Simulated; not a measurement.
# Pb4Fe3O7Cl, PBE: a self-consistent calculation at fixed positions

Program: an electronic-structure code (development build), plane waves with its own PAW datasets. The cell is a crystal's, with a point defect. It was generated, and needn't be a real material.

## Input

Lengths are in Å, energies in eV and positions fractional. Keys for the starting density, mixing and convergence are left out.

```yaml
crystal:
  lattice:
    - [4.001691, -0.007539, -0.00773]
    - [-0.007539, 3.919008, 0.006609]
    - [-0.03019, 0.025812, 15.284665]
  atoms:
    - { symbol: Pb, position: [0.000337, 0.004008, 0.000358] }
    - { symbol: Pb, position: [0.008525, 0.9914, 0.235116] }
    - { symbol: Pb, position: [0.998081, 0.006041, 0.503061] }
    - { symbol: Pb, position: [0.993783, 0.0019, 0.742146] }
    - { symbol: Fe, position: [0.507014, 0.499615, 0.365566], spin: 4.0 }
    - { symbol: Fe, position: [0.505207, 0.504145, 0.617773], spin: -4.0 }
    - { symbol: Fe, position: [0.495079, 0.495159, 0.873793], spin: 4.0 }
    - { symbol: O, position: [0.998472, 0.508036, 0.337212] }
    - { symbol: O, position: [0.498845, 0.50234, 0.476767] }
    - { symbol: O, position: [0.504365, 0.004232, 0.602871] }
    - { symbol: O, position: [0.012417, 0.499971, 0.605593] }
    - { symbol: O, position: [0.499862, 0.499653, 0.746819] }
    - { symbol: O, position: [0.491335, 0.99724, 0.915194] }
    - { symbol: O, position: [0.995376, 0.500422, 0.912753] }
    - { symbol: Cl, position: [0.494949, 0.498203, 0.120728] }
kpoints:
  mp_grid: { grid: [5, 5, 2], shift: [0.5, 0.0, 0.0] }
magnetization:
  spin_polarized: true
scf:
  occupations: { method: fermi_dirac }
hamiltonian:
  pseudopotentials: { kind: paw }
  xc: pbe
total_charge: -2
basis:
  ecutwfc: 420
```

## Result

- Free energy: -66094.5413 eV per cell, -4406.3028 eV per atom (its zero depends on the PAW datasets)
- Energy extrapolated to zero smearing: -66094.3713 eV per cell
- Valence electrons: 155
- k-points at the start of the run: 26
- Spin: collinear
- Total spin moment of the cell: about 3.9 μB

Electrons near each atom are the smooth valence density's integral over a sphere (radii in Å: Pb 1.40, Fe 1.40, O 0.95, Cl 1.28). The spheres may overlap, only waves up to 11 Å⁻¹ are summed, and the values aren't ionic charges. The spin moments are the program's own, from other spheres that don't overlap.

| Atom | Electrons | Spin moment, μB |
|---|---|---|
| Pb 1 | 12.01 | 0.01 |
| Pb 2 | 11.94 | 0.00 |
| Pb 3 | 11.91 | -0.01 |
| Pb 4 | 11.82 | -0.01 |
| Fe 5 | 16.15 | 2.59 |
| Fe 6 | 16.19 | -2.98 |
| Fe 7 | 15.79 | 3.16 |
| O 8 | 5.60 | 0.10 |
| O 9 | 5.73 | 0.17 |
| O 10 | 5.68 | -0.11 |
| O 11 | 5.67 | -0.09 |
| O 12 | 5.65 | 0.07 |
| O 13 | 5.66 | 0.14 |
| O 14 | 5.66 | 0.13 |
| Cl 15 | 6.24 | 0.01 |

Long-wave Fourier components of the smooth valence density, as its integral over the cell times exp(-iG·r), in electrons:

| h k l | d, Å | Re | Im |
|---|---|---|---|
| 0 0 1 | 15.284 | -13.8 | 19.0 |
| 0 0 2 | 7.642 | 5.54 | 10.2 |
| 0 0 3 | 5.095 | 9.28 | 21.7 |
| 1 0 0 | 4.002 | -11.0 | 0.02 |
| 0 1 0 | 3.919 | -21.0 | -0.05 |
| 1 0 -1 | 3.875 | 8.82 | 12.1 |
| 1 0 1 | 3.868 | 8.29 | -14.4 |
| 0 0 4 | 3.821 | -14.5 | 0.65 |
| 0 1 1 | 3.799 | 14.6 | -5.45 |
| 0 1 -1 | 3.793 | 12.8 | 4.71 |
| 1 0 -2 | 3.551 | -1.58 | 7.71 |
| 1 0 2 | 3.539 | -1.79 | -7.68 |
| 0 1 2 | 3.492 | 3.49 | -17.2 |
| 0 1 -2 | 3.482 | 2.92 | 15.4 |

This state isn't known to be the ground state.
